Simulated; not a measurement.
# Li2Ti4O8, a composed functional: a self-consistent calculation at fixed positions

Program: an electronic-structure code (development build), plane waves with its own PAW datasets. The cell is a slab in vacuum. It was generated, and needn't be a real material.

## Input

Lengths are in Å, energies in eV and positions fractional. Keys for the starting density, mixing and convergence are left out.

```yaml
crystal:
  lattice:
    - [6.004408, 0.0, 0.0]
    - [3.152048, 5.167676, 0.0]
    - [0.0, 0.0, 14.09612]
  atoms:
    - { symbol: Li, position: [0.176454, 0.133831, 0.165026] }
    - { symbol: Li, position: [0.513133, 0.45135, 0.249406] }
    - { symbol: Ti, position: [0.662956, 0.654264, 0.035579] }
    - { symbol: Ti, position: [0.659288, 0.151127, 0.034496] }
    - { symbol: Ti, position: [0.163125, 0.659085, 0.038974] }
    - { symbol: Ti, position: [0.841319, 0.796662, 0.207976] }
    - { symbol: O, position: [0.701754, 0.635679, 0.297079] }
    - { symbol: O, position: [0.979009, 0.515085, 0.11757] }
    - { symbol: O, position: [0.145323, 0.631775, 0.297693] }
    - { symbol: O, position: [0.18862, 0.10816, 0.308788] }
    - { symbol: O, position: [0.707289, 0.066506, 0.296835] }
    - { symbol: O, position: [0.984903, 0.951159, 0.11497] }
    - { symbol: O, position: [0.501426, 0.474841, 0.104417] }
    - { symbol: O, position: [0.542722, 0.960274, 0.115163] }
kpoints:
  mp_grid: { grid: [4, 4, 1], shift: [0.0, 0.0, 0.0] }
magnetization:
  spin_polarized: false
scf:
  occupations: { method: fermi_dirac }
  lower_state_search: "off"
hamiltonian:
  pseudopotentials: { kind: paw }
  xc: { exchange: rpw86, correlation: lyp }
basis:
  ecutwfc: 420
```

## Result

- Free energy: -15088.7505 eV per cell, -1077.7679 eV per atom (its zero depends on the PAW datasets)
- Energy extrapolated to zero smearing: -15088.4272 eV per cell
- Valence electrons: 102
- k-points at the start of the run: 10
- Spin: not polarised

Electrons near each atom are the smooth valence density's integral over a sphere (radii in Å: Li 1.40, Ti 1.40, O 0.95). The spheres may overlap, only waves up to 11 Å⁻¹ are summed, and the values aren't ionic charges.

| Atom | Electrons |
|---|---|
| Li 1 | 3.15 |
| Li 2 | 3.11 |
| Ti 3 | 11.17 |
| Ti 4 | 11.21 |
| Ti 5 | 11.40 |
| Ti 6 | 11.88 |
| O 7 | 5.34 |
| O 8 | 5.74 |
| O 9 | 5.35 |
| O 10 | 5.14 |
| O 11 | 5.41 |
| O 12 | 5.76 |
| O 13 | 5.74 |
| O 14 | 5.75 |

Long-wave Fourier components of the smooth valence density, as its integral over the cell times exp(-iG·r), in electrons:

| h k l | d, Å | Re | Im |
|---|---|---|---|
| 0 0 1 | 14.096 | 48.6 | -62.6 |
| 0 0 2 | 7.048 | 0.53 | -30.6 |
| 1 1 0 | 5.257 | -4.16 | 18.6 |
| 0 1 0 | 5.168 | -1.39 | 20.3 |
| 1 0 0 | 5.126 | 1.13 | 18.2 |
| 1 1 1 | 4.925 | 13.0 | 18.3 |
| 1 1 -1 | 4.925 | -8.03 | 4.93 |
| 0 1 1 | 4.852 | 8.14 | 8.65 |
| 0 1 -1 | 4.852 | -17.3 | 13.1 |
| 1 0 1 | 4.817 | 6.38 | 5.92 |
| 1 0 -1 | 4.817 | -14.7 | 16.0 |
| 0 0 3 | 4.699 | 18.6 | -14.9 |
| 1 1 2 | 4.214 | 17.1 | 2.35 |
| 1 1 -2 | 4.214 | 1.04 | 0.28 |

This state isn't known to be the ground state.
